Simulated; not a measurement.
# Lu2Si4C4, r2SCANh: a self-consistent calculation at fixed positions

Program: an electronic-structure code (development build), plane waves with its own PAW datasets. The cell is a known structure type with other elements put in, then strained and with its atoms displaced. It was generated, and needn't be a real material.

## Input

Lengths are in Å, energies in eV and positions fractional. Keys for the starting density, mixing and convergence are left out.

```yaml
crystal:
  lattice:
    - [5.835772, 0.031216, 0.086235]
    - [0.031216, 6.005332, -0.038035]
    - [0.055864, -0.024639, 3.884329]
  atoms:
    - { symbol: Lu, position: [0.982134, 0.999578, 0.025706] }
    - { symbol: Lu, position: [0.474135, 0.490464, 0.985639] }
    - { symbol: Si, position: [0.373574, 0.885982, 0.480476] }
    - { symbol: Si, position: [0.136586, 0.361063, 0.466528] }
    - { symbol: Si, position: [0.643237, 0.153976, 0.505306] }
    - { symbol: Si, position: [0.845846, 0.630873, 0.486538] }
    - { symbol: C, position: [0.153894, 0.638138, 0.480819] }
    - { symbol: C, position: [0.339555, 0.170194, 0.503155] }
    - { symbol: C, position: [0.834725, 0.334583, 0.491088] }
    - { symbol: C, position: [0.668957, 0.820129, 0.520365] }
kpoints:
  mp_grid: { grid: [2, 2, 3], shift: [0, 0, 0] }
magnetization:
  spin_polarized: false
scf:
  occupations: { method: fermi_dirac }
hamiltonian:
  pseudopotentials: { kind: paw }
  xc: r2scanh
basis:
  ecutwfc: 500
```

## Result

The hybrid ran on the mesh above. Its free energy and density were then corrected to a 3×3×5 mesh, by adding the change that an r2SCAN run showed between the two meshes.

- Free energy: -33038.4452 eV per cell, -3303.8445 eV per atom (its zero depends on the PAW datasets)
- Valence electrons: 82
- k-points at the start of the run: 8
- Spin: not polarised

Electrons near each atom are the smooth valence density's integral over a sphere (radii in Å: Lu 1.40, Si 1.40, C 1.06). The spheres may overlap, only waves up to 11 Å⁻¹ are summed, and the values aren't ionic charges.

| Atom | Electrons |
|---|---|
| Lu 1 | 22.85 |
| Lu 2 | 22.86 |
| Si 3 | 4.69 |
| Si 4 | 5.44 |
| Si 5 | 5.12 |
| Si 6 | 5.40 |
| C 7 | 4.21 |
| C 8 | 4.43 |
| C 9 | 4.48 |
| C 10 | 4.36 |

Long-wave Fourier components of the smooth valence density, as its integral over the cell times exp(-iG·r), in electrons:

| h k l | d, Å | Re | Im |
|---|---|---|---|
| 0 1 0 | 6.005 | -0.86 | -2.12 |
| 1 0 0 | 5.834 | 0.06 | -0.47 |
| 1 1 0 | 4.207 | 31.9 | 6.61 |
| 1 -1 0 | 4.162 | 33.4 | 4.13 |
| 0 0 1 | 3.883 | 19.7 | -2.22 |
| 0 1 -1 | 3.280 | 0.61 | 3.38 |
| 1 0 1 | 3.277 | -0.19 | -6.48 |
| 0 1 1 | 3.241 | 0.55 | -4.44 |
| 1 0 -1 | 3.190 | -0.01 | 3.73 |
| 0 2 0 | 3.002 | 29.1 | 1.73 |
| 2 0 0 | 2.917 | 27.2 | 9.12 |
| 1 -1 1 | 2.882 | 36.7 | 3.05 |
| 1 1 1 | 2.871 | 37.1 | 4.20 |
| 1 1 -1 | 2.836 | 36.8 | 6.87 |

This state isn't known to be the ground state.
